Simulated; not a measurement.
# Ag4Yb2, a composed functional: a self-consistent calculation at fixed positions

Program: an electronic-structure code (development build), plane waves with its own PAW datasets. The cell is strained, with displaced atoms. It was generated, and needn't be a real material.

## Input

Lengths are in Å, energies in eV and positions fractional. Keys for the starting density, mixing and convergence are left out.

```yaml
crystal:
  lattice:
    - [-2.380647, 3.659965, 4.132692]
    - [4.717273, -0.054698, 0.02304]
    - [2.296288, 3.621583, -4.147065]
  atoms:
    - { symbol: Ag, position: [0.268011, 0.18783, 0.904282] }
    - { symbol: Ag, position: [0.622799, 0.186491, 0.293611] }
    - { symbol: Ag, position: [0.801018, 0.800441, 0.126974] }
    - { symbol: Ag, position: [0.378566, 0.829948, 0.724411] }
    - { symbol: Yb, position: [0.880816, 0.635072, 0.582754] }
    - { symbol: Yb, position: [0.134025, 0.351017, 0.369643] }
kpoints:
  mp_grid: { grid: [4, 5, 4], shift: [0.5, 0.0, 0.0] }
magnetization:
  spin_polarized: false
scf:
  occupations: { method: fermi_dirac }
  lower_state_search: standard
hamiltonian:
  pseudopotentials: { kind: paw }
  xc: { exchange: r2scan, correlation: pbesol }
basis:
  ecutwfc: 500
```

## Result

- Free energy: -58083.5099 eV per cell, -9680.5850 eV per atom (its zero depends on the PAW datasets)
- Energy extrapolated to zero smearing: -58083.4060 eV per cell
- Valence electrons: 124
- k-points at the start of the run: 40
- Spin: not polarised

Electrons near each atom are the smooth valence density's integral over a sphere (radii in Å: Ag 1.40, Yb 1.40). The spheres may overlap, only waves up to 11 Å⁻¹ are summed, and the values aren't ionic charges.

| Atom | Electrons |
|---|---|
| Ag 1 | 18.13 |
| Ag 2 | 18.22 |
| Ag 3 | 18.22 |
| Ag 4 | 18.16 |
| Yb 5 | 22.19 |
| Yb 6 | 22.07 |

Long-wave Fourier components of the smooth valence density, as its integral over the cell times exp(-iG·r), in electrons:

| h k l | d, Å | Re | Im |
|---|---|---|---|
| 0 0 1 | 5.484 | -14.3 | -7.00 |
| 1 0 0 | 5.464 | 8.66 | -2.02 |
| 1 0 -1 | 4.151 | -37.0 | 1.99 |
| 0 1 0 | 4.118 | -0.22 | -1.36 |
| 1 -1 -1 | 4.084 | 7.43 | 5.38 |
| 1 -1 0 | 4.001 | 4.40 | -9.04 |
| 0 1 1 | 3.917 | -2.62 | 1.58 |
| 1 0 1 | 3.640 | 7.64 | -11.6 |
| 0 1 -1 | 2.896 | 42.1 | -4.39 |
| 2 -1 -1 | 2.866 | -42.9 | 16.2 |
| 1 1 0 | 2.857 | -45.6 | 3.56 |
| 1 -1 -2 | 2.840 | 44.1 | -9.18 |
| 1 -1 1 | 2.758 | 33.2 | -6.37 |
| 2 -1 0 | 2.742 | 42.9 | -0.93 |

This state isn't known to be the ground state.
